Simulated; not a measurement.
# Ta2O5, PBEsol: a self-consistent calculation at fixed positions

Program: an electronic-structure code (development build), plane waves with its own PAW datasets. The cell is strained, with displaced atoms. It was generated, and needn't be a real material.

## Input

Lengths are in Å, energies in eV and positions fractional. Keys for the starting density, mixing and convergence are left out.

```yaml
crystal:
  lattice:
    - [2.65558638, 2.38470339, 0.02639929]
    - [2.64537974, -2.37335404, 0.00146969]
    - [1.82507174, -0.0255289, -5.64223173]
  atoms:
    - { symbol: Ta, position: [0.21899962, 0.23131665, 0.73011722] }
    - { symbol: Ta, position: [0.77624561, 0.76756878, 0.27552924] }
    - { symbol: O, position: [0.36080431, 0.02263243, 0.07107777] }
    - { symbol: O, position: [0.98418241, 0.65492696, 0.93032514] }
    - { symbol: O, position: [0.75216682, 0.40590249, 0.68182174] }
    - { symbol: O, position: [0.59139765, 0.21539769, 0.32573478] }
    - { symbol: O, position: [0.19721808, 0.80497808, 0.49463763] }
kpoints:
  mp_grid: { grid: [5, 5, 3], shift: [0.0, 0.5, 0.0] }
magnetization:
  spin_polarized: false
scf:
  occupations: { method: fermi_dirac }
  lower_state_search: "off"
hamiltonian:
  pseudopotentials: { kind: paw }
  xc: pbesol
basis:
  ecutwfc: 420
```

## Result

- Free energy: -22418.7998 eV per cell, -3202.6857 eV per atom (its zero depends on the PAW datasets)
- Energy extrapolated to zero smearing: -22418.7969 eV per cell
- Valence electrons: 56
- k-points at the start of the run: 38
- Spin: not polarised

Electrons near each atom are the smooth valence density's integral over a sphere (radii in Å: Ta 1.40, O 0.95). The spheres may overlap, only waves up to 11 Å⁻¹ are summed, and the values aren't ionic charges.

| Atom | Electrons |
|---|---|
| Ta 1 | 11.75 |
| Ta 2 | 11.87 |
| O 3 | 5.68 |
| O 4 | 5.69 |
| O 5 | 5.92 |
| O 6 | 5.95 |
| O 7 | 5.75 |

Long-wave Fourier components of the smooth valence density, as its integral over the cell times exp(-iG·r), in electrons:

| h k l | d, Å | Re | Im |
|---|---|---|---|
| 0 0 1 | 5.652 | -3.13 | -0.06 |
| 1 0 0 | 3.476 | 1.93 | -0.30 |
| 0 1 0 | 3.451 | 2.39 | 0.48 |
| 0 1 1 | 3.274 | 11.4 | -6.18 |
| 1 0 1 | 3.268 | 11.1 | 5.24 |
| 0 0 2 | 2.826 | -6.98 | 0.91 |
| 1 0 -1 | 2.727 | -6.45 | -7.92 |
| 0 1 -1 | 2.699 | -7.05 | 8.14 |
| 1 1 1 | 2.621 | -2.25 | 0.91 |
| 1 1 0 | 2.526 | -7.76 | 0.57 |
| 0 1 2 | 2.460 | -1.77 | 7.79 |
| 1 0 2 | 2.446 | -1.73 | -6.78 |
| 1 -1 0 | 2.379 | -1.96 | -14.3 |
| 1 1 2 | 2.252 | -3.10 | 0.18 |

This state isn't known to be the ground state.
